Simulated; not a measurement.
# W2O4, r2SCAN: a self-consistent calculation at fixed positions

Program: an electronic-structure code (development build), plane waves with its own PAW datasets. The cell matches entry 5910153 of the Crystallography Open Database, at 0.999 times its volume per atom.

## Input

Lengths are in Å, energies in eV and positions fractional. Keys for the starting density, mixing and convergence are left out.

```yaml
crystal:
  lattice:
    - [4.858294, 0.0, 0.0]
    - [0.0, 4.858294, 0.0]
    - [0.0, 0.0, 2.769028]
  atoms:
    - { symbol: W, position: [0.0, 0.0, 0.0] }
    - { symbol: W, position: [0.5, 0.5, 0.5] }
    - { symbol: O, position: [0.3, 0.3, 0.0] }
    - { symbol: O, position: [0.2, 0.8, 0.5] }
    - { symbol: O, position: [0.7, 0.7, 0.0] }
    - { symbol: O, position: [0.8, 0.2, 0.5] }
kpoints:
  mp_grid: { grid: [4, 4, 6], shift: [0.0, 0.0, 0.0] }
magnetization:
  spin_polarized: false
scf:
  occupations: { method: fermi_dirac, width: 0.0116 }
  lower_state_search: "off"
hamiltonian:
  pseudopotentials: { kind: paw }
  xc: r2scan
basis:
  ecutwfc: 500
```

## Result

- Free energy: -23069.5968 eV per cell, -3844.9328 eV per atom (its zero depends on the PAW datasets)
- Energy extrapolated to zero smearing: -23069.5955 eV per cell
- Valence electrons: 52
- k-points at the start of the run: 24
- Spin: not polarised

Electrons near each atom are the smooth valence density's integral over a sphere (radii in Å: W 1.40, O 0.95). The spheres may overlap, only waves up to 11 Å⁻¹ are summed, and the values aren't ionic charges.

| Atom | Electrons |
|---|---|
| W 1 | 13.28 |
| W 2 | 13.28 |
| O 3 | 5.90 |
| O 4 | 5.90 |
| O 5 | 5.90 |
| O 6 | 5.90 |

Long-wave Fourier components of the smooth valence density, as its integral over the cell times exp(-iG·r), in electrons:

| h k l | d, Å | Re | Im |
|---|---|---|---|
| 1 1 0 | 3.435 | 18.4 | 0.00 |
| 1 -1 0 | 3.435 | 18.4 | 0.00 |
| 0 2 0 | 2.429 | -1.10 | 0.00 |
| 2 0 0 | 2.429 | -1.10 | 0.00 |
| 0 1 1 | 2.406 | 6.25 | 0.00 |
| 0 1 -1 | 2.406 | 6.25 | 0.00 |
| 1 0 1 | 2.406 | 6.25 | 0.00 |
| 1 0 -1 | 2.406 | 6.25 | 0.00 |
| 1 2 0 | 2.173 | 7.72 | 0.00 |
| 1 -2 0 | 2.173 | -7.72 | 0.00 |
| 2 1 0 | 2.173 | 7.72 | 0.00 |
| 2 -1 0 | 2.173 | -7.72 | 0.00 |
| 1 1 1 | 2.156 | -12.1 | 0.00 |
| 1 1 -1 | 2.156 | -12.1 | 0.00 |

This state isn't known to be the ground state.
